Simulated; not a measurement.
# Mg2Na2Sb2, PBE with spin-orbit coupling: a self-consistent calculation at fixed positions

Program: an electronic-structure code (development build), plane waves with its own PAW datasets. The cell matches entry 9008323 of the Crystallography Open Database, at 1.010 times its volume per atom.

## Input

Lengths are in Å, energies in eV and positions fractional. Keys for the starting density, mixing and convergence are left out.

```yaml
crystal:
  lattice:
    - [4.668237, 0.0, 0.0]
    - [0.0, 4.668237, 0.0]
    - [0.0, 0.0, 7.665018]
  atoms:
    - { symbol: Mg, position: [0.0, 0.0, 0.0] }
    - { symbol: Mg, position: [0.5, 0.5, 0.0] }
    - { symbol: Na, position: [0.5, 0.0, 0.63839] }
    - { symbol: Na, position: [0.0, 0.5, 0.36161] }
    - { symbol: Sb, position: [0.5, 0.0, 0.22429] }
    - { symbol: Sb, position: [0.0, 0.5, 0.77571] }
kpoints:
  mp_grid: { grid: [4, 4, 3], shift: [0.5, 0.5, 0.0] }
magnetization:
  noncollinear: true
  spin_orbit: true
scf:
  occupations: { method: fermi_dirac }
hamiltonian:
  pseudopotentials: { kind: paw_fr }
  xc: pbe
basis:
  ecutwfc: 420
```

## Result

- Free energy: -19797.5774 eV per cell, -3299.5962 eV per atom (its zero depends on the PAW datasets)
- Energy extrapolated to zero smearing: -19797.5772 eV per cell
- Valence electrons: 68
- k-points at the start of the run: 6
- Spin: spinor wavefunctions, with every site's spin moment under 0.01 μB

Electrons near each atom are the smooth valence density's integral over a sphere (radii in Å: Mg 1.40, Na 1.40, Sb 1.40). The spheres may overlap, only waves up to 11 Å⁻¹ are summed, and the values aren't ionic charges.

| Atom | Electrons |
|---|---|
| Mg 1 | 8.91 |
| Mg 2 | 8.91 |
| Na 3 | 8.20 |
| Na 4 | 8.20 |
| Sb 5 | 13.22 |
| Sb 6 | 13.22 |

Long-wave Fourier components of the smooth valence density, as its integral over the cell times exp(-iG·r), in electrons:

| h k l | d, Å | Re | Im |
|---|---|---|---|
| 0 0 1 | 7.665 | 12.1 | 0.00 |
| 0 1 1 | 3.987 | 0.00 | -10.5 |
| 0 1 -1 | 3.987 | 0.00 | 10.5 |
| 1 0 1 | 3.987 | 0.00 | 10.5 |
| 1 0 -1 | 3.987 | 0.00 | -10.5 |
| 0 0 2 | 3.833 | -7.11 | 0.00 |
| 1 1 0 | 3.301 | -18.3 | 0.00 |
| 1 -1 0 | 3.301 | -18.3 | 0.00 |
| 1 1 1 | 3.032 | 19.9 | 0.00 |
| 1 1 -1 | 3.032 | 19.9 | 0.00 |
| 1 -1 1 | 3.032 | 19.9 | 0.00 |
| 1 -1 -1 | 3.032 | 19.9 | 0.00 |
| 0 1 2 | 2.962 | 0.00 | -18.6 |
| 0 1 -2 | 2.962 | 0.00 | 18.6 |

This state isn't known to be the ground state.
